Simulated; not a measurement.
# HoPt3, PBE: a self-consistent calculation at fixed positions

Program: an electronic-structure code (development build), plane waves with its own PAW datasets. The cell is strained, with displaced atoms. It was generated, and needn't be a real material.

## Input

Lengths are in Å, energies in eV and positions fractional. Keys for the starting density, mixing and convergence are left out.

```yaml
crystal:
  lattice:
    - [4.120732, 0.012572, -0.067403]
    - [0.012572, 4.113352, 0.049681]
    - [-0.067403, 0.049681, 4.154632]
  atoms:
    - { symbol: Ho, position: [0.024037, 0.010559, 0.997223] }
    - { symbol: Pt, position: [0.009865, 0.517464, 0.495947] }
    - { symbol: Pt, position: [0.528243, 0.99794, 0.529667] }
    - { symbol: Pt, position: [0.522926, 0.481453, 0.022518] }
kpoints:
  mp_grid: { grid: [5, 5, 4], shift: [0.0, 0.5, 0.0] }
magnetization:
  spin_polarized: false
scf:
  occupations: { method: fermi_dirac }
  lower_state_search: "off"
hamiltonian:
  pseudopotentials: { kind: paw }
  xc: pbe
basis:
  ecutwfc: 420
```

## Result

- Free energy: -48889.0421 eV per cell, -12222.2605 eV per atom (its zero depends on the PAW datasets)
- Energy extrapolated to zero smearing: -48888.6448 eV per cell
- Valence electrons: 75
- k-points at the start of the run: 51
- Spin: not polarised

Electrons near each atom are the smooth valence density's integral over a sphere (radii in Å: Ho 1.40, Pt 1.40). The spheres may overlap, only waves up to 11 Å⁻¹ are summed, and the values aren't ionic charges.

| Atom | Electrons |
|---|---|
| Ho 1 | 19.18 |
| Pt 2 | 16.96 |
| Pt 3 | 16.96 |
| Pt 4 | 16.96 |

Long-wave Fourier components of the smooth valence density, as its integral over the cell times exp(-iG·r), in electrons:

| h k l | d, Å | Re | Im |
|---|---|---|---|
| 0 0 1 | 4.152 | 2.70 | 0.55 |
| 1 0 0 | 4.119 | 2.74 | 1.08 |
| 0 1 0 | 4.112 | 2.74 | -1.00 |
| 1 0 -1 | 2.973 | 2.56 | -1.19 |
| 0 1 1 | 2.958 | 2.82 | 0.56 |
| 1 1 0 | 2.920 | 2.70 | 0.40 |
| 1 -1 0 | 2.901 | 2.51 | -2.34 |
| 0 1 -1 | 2.887 | 3.13 | -7.29 |
| 1 0 1 | 2.878 | 2.34 | -2.15 |
| 1 -1 -1 | 2.424 | 36.9 | -2.02 |
| 1 1 -1 | 2.395 | 35.9 | -3.13 |
| 1 1 1 | 2.382 | 35.3 | -7.71 |
| 1 -1 1 | 2.334 | 34.1 | -6.31 |
| 0 0 2 | 2.076 | 29.4 | -3.70 |

This state isn't known to be the ground state.
